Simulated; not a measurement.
# Sc3IrC4, PBE: a self-consistent calculation at fixed positions

Program: an electronic-structure code (development build), plane waves with its own PAW datasets. The cell is a known structure type with other elements put in, at an estimated volume. It was generated, and needn't be a real material.

## Input

Lengths are in Å, energies in eV and positions fractional. Keys for the starting density, mixing and convergence are left out.

```yaml
crystal:
  lattice:
    - [0.0, 4.506096, 0.0]
    - [3.323461, 0.0, 0.0]
    - [1.661731, 2.253048, -6.215806]
  atoms:
    - { symbol: Sc, position: [0.5, 0.0, 0.0] }
    - { symbol: Sc, position: [0.19002, 0.19002, 0.61996] }
    - { symbol: Sc, position: [0.80998, 0.80998, 0.38004] }
    - { symbol: Ir, position: [0.0, 0.5, 0.0] }
    - { symbol: C, position: [0.5298, 0.3708, 0.2584] }
    - { symbol: C, position: [0.2118, 0.3708, 0.2584] }
    - { symbol: C, position: [0.4702, 0.6292, 0.7416] }
    - { symbol: C, position: [0.7882, 0.6292, 0.7416] }
kpoints:
  mp_grid: { grid: [4, 6, 3], shift: [0.0, 0.0, 0.5] }
magnetization:
  spin_polarized: false
scf:
  occupations: { method: fermi_dirac }
  lower_state_search: "off"
hamiltonian:
  pseudopotentials: { kind: paw }
  xc: pbe
basis:
  ecutwfc: 420
```

## Result

- Free energy: -19350.5002 eV per cell, -2418.8125 eV per atom (its zero depends on the PAW datasets)
- Energy extrapolated to zero smearing: -19350.4550 eV per cell
- Valence electrons: 66
- k-points at the start of the run: 38
- Spin: not polarised

Electrons near each atom are the smooth valence density's integral over a sphere (radii in Å: Sc 1.40, Ir 1.40, C 1.06). The spheres may overlap, only waves up to 11 Å⁻¹ are summed, and the values aren't ionic charges.

| Atom | Electrons |
|---|---|
| Sc 1 | 9.99 |
| Sc 2 | 9.86 |
| Sc 3 | 9.86 |
| Ir 4 | 16.24 |
| C 5 | 4.13 |
| C 6 | 4.13 |
| C 7 | 4.13 |
| C 8 | 4.13 |

Long-wave Fourier components of the smooth valence density, as its integral over the cell times exp(-iG·r), in electrons:

| h k l | d, Å | Re | Im |
|---|---|---|---|
| 0 0 1 | 6.216 | 9.80 | 0.00 |
| 1 0 0 | 4.236 | 6.22 | 0.00 |
| 1 0 1 | 4.236 | 6.22 | 0.00 |
| 0 1 0 | 3.211 | -5.76 | 0.00 |
| 0 1 1 | 3.211 | -5.76 | 0.00 |
| 0 0 2 | 3.108 | 8.00 | 0.00 |
| 1 0 2 | 3.050 | -4.05 | 0.00 |
| 1 0 -1 | 3.050 | -4.05 | 0.00 |
| 1 1 1 | 2.675 | 1.50 | 0.00 |
| 1 -1 0 | 2.675 | 1.50 | 0.00 |
| 0 1 2 | 2.593 | -6.72 | 0.00 |
| 0 1 -1 | 2.593 | -6.72 | 0.00 |
| 1 1 2 | 2.457 | -21.0 | 0.00 |
| 1 -1 -1 | 2.457 | -21.0 | 0.00 |

This state isn't known to be the ground state.
